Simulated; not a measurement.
# Si4Cu4Lu4, r2SCAN: a self-consistent calculation at fixed positions

Program: an electronic-structure code (development build), plane waves with its own PAW datasets. The cell is a slab in vacuum. It was generated, and needn't be a real material.

## Input

Lengths are in Å, energies in eV and positions fractional. Keys for the starting density, mixing and convergence are left out.

```yaml
crystal:
  lattice:
    - [4.152577, 0.0, 0.0]
    - [2.0786, 3.603537, 0.0]
    - [0.0, 0.0, 22.03059]
  atoms:
    - { symbol: Si, position: [0.372523, 0.280689, 0.196715] }
    - { symbol: Si, position: [0.290242, 0.400918, 0.53961] }
    - { symbol: Si, position: [0.722648, 0.616279, 0.025595] }
    - { symbol: Si, position: [0.661264, 0.650974, 0.351363] }
    - { symbol: Cu, position: [0.427085, 0.311218, 0.042772] }
    - { symbol: Cu, position: [0.288507, 0.378416, 0.36279] }
    - { symbol: Cu, position: [0.734555, 0.640416, 0.208253] }
    - { symbol: Cu, position: [0.612849, 0.771515, 0.524717] }
    - { symbol: Lu, position: [0.08856, 0.955927, 0.270187] }
    - { symbol: Lu, position: [0.99413, 0.006474, 0.586145] }
    - { symbol: Lu, position: [0.118494, 0.013494, 0.135358] }
    - { symbol: Lu, position: [0.0224, 0.010253, 0.455091] }
kpoints:
  mp_grid: { grid: [5, 5, 1], shift: [0.5, 0.0, 0.0] }
magnetization:
  spin_polarized: false
scf:
  occupations: { method: gaussian, width: 0.1628 }
  lower_state_search: "off"
hamiltonian:
  pseudopotentials: { kind: paw }
  xc: r2scan
basis:
  ecutwfc: 500
```

## Result

- Free energy: -88055.6518 eV per cell, -7337.9710 eV per atom (its zero depends on the PAW datasets)
- Energy extrapolated to zero smearing: -88055.5917 eV per cell
- Valence electrons: 192
- k-points at the start of the run: 13
- Spin: not polarised

Electrons near each atom are the smooth valence density's integral over a sphere (radii in Å: Si 1.40, Cu 1.40, Lu 1.40). The spheres may overlap, only waves up to 11 Å⁻¹ are summed, and the values aren't ionic charges.

| Atom | Electrons |
|---|---|
| Si 1 | 3.88 |
| Si 2 | 3.80 |
| Si 3 | 3.11 |
| Si 4 | 3.43 |
| Cu 5 | 18.59 |
| Cu 6 | 18.76 |
| Cu 7 | 19.03 |
| Cu 8 | 19.09 |
| Lu 9 | 23.03 |
| Lu 10 | 23.20 |
| Lu 11 | 23.07 |
| Lu 12 | 22.90 |

Long-wave Fourier components of the smooth valence density, as its integral over the cell times exp(-iG·r), in electrons:

| h k l | d, Å | Re | Im |
|---|---|---|---|
| 0 0 1 | 22.031 | -40.6 | -78.6 |
| 0 0 2 | 11.015 | 22.8 | -34.0 |
| 0 0 3 | 7.343 | -25.1 | 14.2 |
| 0 0 4 | 5.508 | 11.6 | -22.0 |
| 0 0 5 | 4.406 | 11.8 | 0.17 |
| 0 0 6 | 3.672 | -9.11 | -12.6 |
| 0 1 0 | 3.603 | 45.7 | 3.68 |
| 1 1 0 | 3.599 | 33.3 | -15.3 |
| 1 0 0 | 3.597 | 33.3 | -21.1 |
| 0 1 1 | 3.556 | -25.2 | -25.1 |
| 0 1 -1 | 3.556 | -27.3 | -11.8 |
| 1 1 1 | 3.552 | -26.9 | 0.93 |
| 1 1 -1 | 3.552 | -3.27 | 13.8 |
| 1 0 1 | 3.550 | -46.1 | -19.9 |

This state isn't known to be the ground state.
